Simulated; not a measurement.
# Lu4In4Pd4, a composed functional: a self-consistent calculation at fixed positions

Program: an electronic-structure code (development build), plane waves with its own PAW datasets. The cell is a known structure type with other elements put in, at an estimated volume. It was generated, and needn't be a real material.

## Input

Lengths are in Å, energies in eV and positions fractional. Keys for the starting density, mixing and convergence are left out.

```yaml
crystal:
  lattice:
    - [6.973199, 0.0, 0.0]
    - [0.0, 4.173212, 0.0]
    - [0.0, 0.0, 8.568257]
  atoms:
    - { symbol: Lu, position: [0.03837, 0.25, 0.82488] }
    - { symbol: Lu, position: [0.46163, 0.75, 0.32488] }
    - { symbol: Lu, position: [0.53837, 0.25, 0.67512] }
    - { symbol: Lu, position: [0.96163, 0.75, 0.17512] }
    - { symbol: In, position: [0.14215, 0.25, 0.44103] }
    - { symbol: In, position: [0.35785, 0.75, 0.94103] }
    - { symbol: In, position: [0.64215, 0.25, 0.05897] }
    - { symbol: In, position: [0.85785, 0.75, 0.55897] }
    - { symbol: Pd, position: [0.74589, 0.25, 0.36541] }
    - { symbol: Pd, position: [0.75411, 0.75, 0.86541] }
    - { symbol: Pd, position: [0.24589, 0.25, 0.13459] }
    - { symbol: Pd, position: [0.25411, 0.75, 0.63459] }
kpoints:
  mp_grid: { grid: [3, 4, 2], shift: [0.5, 0.5, 0.5] }
magnetization:
  spin_polarized: false
scf:
  occupations: { method: fermi_dirac }
  lower_state_search: "off"
hamiltonian:
  pseudopotentials: { kind: paw }
  xc: { exchange: { slater: 0.31, b88: 0.69 }, correlation: lda }
basis:
  ecutwfc: 420
```

## Result

- Free energy: -109313.8775 eV per cell, -9109.4898 eV per atom (its zero depends on the PAW datasets)
- Energy extrapolated to zero smearing: -109313.7576 eV per cell
- Valence electrons: 224
- k-points at the start of the run: 4
- Spin: not polarised

Electrons near each atom are the smooth valence density's integral over a sphere (radii in Å: Lu 1.40, In 1.40, Pd 1.40). The spheres may overlap, only waves up to 11 Å⁻¹ are summed, and the values aren't ionic charges.

| Atom | Electrons |
|---|---|
| Lu 1 | 22.86 |
| Lu 2 | 22.86 |
| Lu 3 | 22.86 |
| Lu 4 | 22.86 |
| In 5 | 11.68 |
| In 6 | 11.68 |
| In 7 | 11.68 |
| In 8 | 11.68 |
| Pd 9 | 17.47 |
| Pd 10 | 17.47 |
| Pd 11 | 17.47 |
| Pd 12 | 17.47 |

Long-wave Fourier components of the smooth valence density, as the integral over the cell of the density times exp(-iG·r), in electrons:

| h k l | d, Å | Re | Im |
|---|---|---|---|
| 1 0 1 | 5.408 | 14.2 | 0.00 |
| 1 0 -1 | 5.408 | 14.2 | 0.00 |
| 0 0 2 | 4.284 | -26.0 | 0.00 |
| 0 1 1 | 3.752 | 14.8 | 0.00 |
| 0 1 -1 | 3.752 | -14.8 | 0.00 |
| 1 0 2 | 3.650 | -19.9 | 0.00 |
| 1 0 -2 | 3.650 | 19.9 | 0.00 |
| 2 0 0 | 3.487 | 6.40 | 0.00 |
| 1 1 1 | 3.304 | -17.2 | 0.00 |
| 1 1 -1 | 3.304 | -17.2 | 0.00 |
| 1 -1 1 | 3.304 | 17.2 | 0.00 |
| 1 -1 -1 | 3.304 | 17.2 | 0.00 |
| 2 0 1 | 3.229 | 16.1 | 0.00 |
| 2 0 -1 | 3.229 | -16.1 | 0.00 |

This state isn't known to be the ground state.
